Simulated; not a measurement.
# FeZn11F24, PBE +U: a self-consistent calculation at fixed positions

Program: an electronic-structure code (development build), plane waves with its own PAW datasets. The cell is a crystal's, with a point defect. It was generated, and needn't be a real material.

## Input

Lengths are in Å, energies in eV and positions fractional. Keys for the starting density, mixing and convergence are left out.

```yaml
crystal:
  lattice:
    - [4.67418614, 4.67418614, 0.0]
    - [-4.67418614, 4.67418614, 0.0]
    - [0.0, 0.0, 9.25488856]
  atoms:
    - { symbol: Fe, position: [0.0, 0.0, 0.0], spin: 4.0 }
    - { symbol: Zn, position: [0.0, 0.0, 0.333333333] }
    - { symbol: Zn, position: [0.0, 0.0, 0.666666667] }
    - { symbol: Zn, position: [0.5, 0.5, 0.0] }
    - { symbol: Zn, position: [0.5, 0.5, 0.333333333] }
    - { symbol: Zn, position: [0.5, 0.5, 0.666666667] }
    - { symbol: Zn, position: [0.5, 0.0, 0.166666667] }
    - { symbol: Zn, position: [0.5, 0.0, 0.5] }
    - { symbol: Zn, position: [0.5, 0.0, 0.833333333] }
    - { symbol: Zn, position: [0.0, 0.5, 0.166666667] }
    - { symbol: Zn, position: [0.0, 0.5, 0.5] }
    - { symbol: Zn, position: [0.0, 0.5, 0.833333333] }
    - { symbol: F, position: [0.315645832, 0.0, 0.0] }
    - { symbol: F, position: [0.304, 0.0, 0.333333333] }
    - { symbol: F, position: [0.304, 0.0, 0.666666667] }
    - { symbol: F, position: [0.804, 0.5, 0.0] }
    - { symbol: F, position: [0.804, 0.5, 0.333333333] }
    - { symbol: F, position: [0.804, 0.5, 0.666666667] }
    - { symbol: F, position: [0.684354168, 0.0, 0.0] }
    - { symbol: F, position: [0.696, 0.0, 0.333333333] }
    - { symbol: F, position: [0.696, 0.0, 0.666666667] }
    - { symbol: F, position: [0.196, 0.5, 0.0] }
    - { symbol: F, position: [0.196, 0.5, 0.333333333] }
    - { symbol: F, position: [0.196, 0.5, 0.666666667] }
    - { symbol: F, position: [0.5, 0.696, 0.166666667] }
    - { symbol: F, position: [0.5, 0.696, 0.5] }
    - { symbol: F, position: [0.5, 0.696, 0.833333333] }
    - { symbol: F, position: [0.0, 0.203490283, 0.173035955] }
    - { symbol: F, position: [0.0, 0.196, 0.5] }
    - { symbol: F, position: [0.0, 0.203490283, 0.826964045] }
    - { symbol: F, position: [0.5, 0.304, 0.166666667] }
    - { symbol: F, position: [0.5, 0.304, 0.5] }
    - { symbol: F, position: [0.5, 0.304, 0.833333333] }
    - { symbol: F, position: [0.0, 0.796509717, 0.173035955] }
    - { symbol: F, position: [0.0, 0.804, 0.5] }
    - { symbol: F, position: [0.0, 0.796509717, 0.826964045] }
kpoints:
  mp_grid: { grid: [3, 3, 2], shift: [0.0, 0.0, 0.0] }
magnetization:
  spin_polarized: true
scf:
  occupations: { method: fermi_dirac }
hamiltonian:
  pseudopotentials: { kind: paw }
  xc: pbe
  hubbard:
    projectors: all-electron-ortho-atomic
    sites: [{ species: Fe, l: d, u_eff: 5.41 }]
basis:
  ecutwfc: 420
total_charge: 2
```

## Result

- Free energy: -60412.7806 eV per cell, -1678.1328 eV per atom (its zero depends on the PAW datasets)
- Energy extrapolated to zero smearing: -60412.6172 eV per cell
- Valence electrons: 314
- k-points at the start of the run: 8
- Spin: collinear

Electrons near each atom are the smooth valence density's integral over a sphere (radii in Å: Fe 1.40, Zn 1.40, F 0.96). The spheres may overlap, only waves up to 11 Å⁻¹ are summed, and the values aren't ionic charges. The spin moments are the program's own, from other spheres that don't overlap.

| Atom | Electrons | Spin moment, μB |
|---|---|---|
| Fe 1 | 14.85 | 4.14 |
| Zn 2 | 11.64 | 0.00 |
| Zn 3 | 11.64 | 0.00 |
| Zn 4 | 11.62 | 0.00 |
| Zn 5 | 11.60 | 0.00 |
| Zn 6 | 11.60 | 0.00 |
| Zn 7 | 11.73 | 0.01 |
| Zn 8 | 11.60 | 0.00 |
| Zn 9 | 11.73 | 0.01 |
| Zn 10 | 11.73 | 0.01 |
| Zn 11 | 11.61 | 0.00 |
| Zn 12 | 11.73 | 0.01 |
| F 13 | 6.73 | 0.07 |
| F 14 | 6.72 | 0.00 |
| F 15 | 6.72 | 0.00 |
| F 16 | 6.73 | 0.00 |
| F 17 | 6.72 | 0.00 |
| F 18 | 6.72 | 0.00 |
| F 19 | 6.73 | 0.07 |
| F 20 | 6.72 | 0.00 |
| F 21 | 6.72 | 0.00 |
| F 22 | 6.73 | 0.00 |
| F 23 | 6.72 | 0.00 |
| F 24 | 6.72 | 0.00 |
| F 25 | 6.72 | 0.00 |
| F 26 | 6.72 | 0.00 |
| F 27 | 6.72 | 0.00 |
| F 28 | 6.72 | 0.07 |
| F 29 | 6.72 | 0.00 |
| F 30 | 6.72 | 0.07 |
| F 31 | 6.72 | 0.00 |
| F 32 | 6.72 | 0.00 |
| F 33 | 6.72 | 0.00 |
| F 34 | 6.72 | 0.07 |
| F 35 | 6.72 | 0.00 |
| F 36 | 6.72 | 0.07 |

Eigenvalues of the Hubbard occupation matrices (spin up; spin down):

- Fe 1 3d: 0.99 0.99 0.99 1.00 1.00; 0.05 0.06 0.07 0.22 0.22

Long-wave Fourier components of the smooth valence density, as its integral over the cell times exp(-iG·r), in electrons:

| h k l | d, Å | Re | Im |
|---|---|---|---|
| 0 0 1 | 9.255 | 2.62 | 0.00 |
| 0 1 0 | 6.610 | 2.19 | 0.00 |
| 1 0 0 | 6.610 | 2.47 | 0.00 |
| 0 1 1 | 5.379 | 2.36 | 0.00 |
| 0 1 -1 | 5.379 | 2.36 | 0.00 |
| 1 0 1 | 5.379 | 1.46 | 0.00 |
| 1 0 -1 | 5.379 | 1.46 | 0.00 |
| 1 1 0 | 4.674 | 1.17 | 0.00 |
| 1 -1 0 | 4.674 | 1.17 | 0.00 |
| 0 0 2 | 4.627 | 1.42 | 0.00 |
| 1 1 1 | 4.172 | 1.41 | 0.00 |
| 1 1 -1 | 4.172 | 1.41 | 0.00 |
| 1 -1 1 | 4.172 | 1.41 | 0.00 |
| 1 -1 -1 | 4.172 | 1.41 | 0.00 |

This state isn't known to be the ground state.
